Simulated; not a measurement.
# Bi2Ga4F8, a composed functional: a self-consistent calculation at fixed positions

Program: an electronic-structure code (development build), plane waves with its own PAW datasets. The cell is a known structure type with other elements put in, then strained and with its atoms displaced. It was generated, and needn't be a real material.

## Input

Lengths are in Å, energies in eV and positions fractional. Keys for the starting density, mixing and convergence are left out.

```yaml
crystal:
  lattice:
    - [-9.157886, -0.038241, 0.176396]
    - [-0.10738, 0.052884, 5.45543]
    - [-0.032676, 5.089094, 2.775453]
  atoms:
    - { symbol: Bi, position: [0.748506, 0.961516, 0.038257] }
    - { symbol: Bi, position: [0.249784, 0.03184, 0.947831] }
    - { symbol: Ga, position: [0.937107, 0.292024, 0.352807] }
    - { symbol: Ga, position: [0.047322, 0.61562, 0.659938] }
    - { symbol: Ga, position: [0.544386, 0.270229, 0.353555] }
    - { symbol: Ga, position: [0.439717, 0.62445, 0.661294] }
    - { symbol: F, position: [0.942899, 0.632916, 0.363934] }
    - { symbol: F, position: [0.059615, 0.001472, 0.63526] }
    - { symbol: F, position: [0.553409, 0.632058, 0.367556] }
    - { symbol: F, position: [0.438471, 0.99855, 0.625305] }
    - { symbol: F, position: [0.005993, 0.30981, 0.020826] }
    - { symbol: F, position: [0.511507, 0.313582, 0.005221] }
    - { symbol: F, position: [0.746309, 0.109795, 0.420962] }
    - { symbol: F, position: [0.258973, 0.520175, 0.60459] }
kpoints:
  mp_grid: { grid: [2, 4, 4], shift: [0.5, 0.0, 0.5] }
magnetization:
  spin_polarized: false
scf:
  occupations: { method: fermi_dirac, width: 0.1148 }
  lower_state_search: "off"
hamiltonian:
  pseudopotentials: { kind: paw }
  xc: { exchange: { rpbe: 0.16, pbe: 0.84 }, correlation: lyp }
basis:
  ecutwfc: 420
```

## Result

- Free energy: -46375.4155 eV per cell, -3312.5297 eV per atom (its zero depends on the PAW datasets)
- Energy extrapolated to zero smearing: -46375.2312 eV per cell
- Valence electrons: 138
- k-points at the start of the run: 16
- Spin: not polarised

Electrons near each atom are the smooth valence density's integral over a sphere (radii in Å: Bi 1.40, Ga 1.40, F 0.96). The spheres may overlap, only waves up to 11 Å⁻¹ are summed, and the values aren't ionic charges.

| Atom | Electrons |
|---|---|
| Bi 1 | 12.68 |
| Bi 2 | 12.69 |
| Ga 3 | 12.40 |
| Ga 4 | 12.23 |
| Ga 5 | 12.48 |
| Ga 6 | 12.51 |
| F 7 | 6.74 |
| F 8 | 6.70 |
| F 9 | 6.70 |
| F 10 | 6.75 |
| F 11 | 6.71 |
| F 12 | 6.72 |
| F 13 | 6.72 |
| F 14 | 6.76 |

Long-wave Fourier components of the smooth valence density, as its integral over the cell times exp(-iG·r), in electrons:

| h k l | d, Å | Re | Im |
|---|---|---|---|
| 1 0 0 | 9.152 | -0.78 | -0.18 |
| 0 0 1 | 5.062 | -17.9 | 1.67 |
| 0 1 1 | 4.839 | 0.40 | -8.85 |
| 0 1 0 | 4.761 | -0.19 | -11.5 |
| 2 0 0 | 4.576 | 29.8 | 2.42 |
| 1 0 -1 | 4.446 | -30.1 | -0.27 |
| 1 0 1 | 4.413 | 31.4 | -0.13 |
| 1 1 1 | 4.333 | -11.4 | -5.29 |
| 1 1 0 | 4.292 | 7.27 | 7.12 |
| 1 -1 -1 | 4.225 | 14.1 | -7.21 |
| 1 -1 0 | 4.159 | -10.1 | 6.55 |
| 2 0 -1 | 3.410 | -24.6 | -1.46 |
| 2 0 1 | 3.380 | -24.4 | -5.75 |
| 2 1 1 | 3.377 | -31.8 | -6.02 |

This state isn't known to be the ground state.
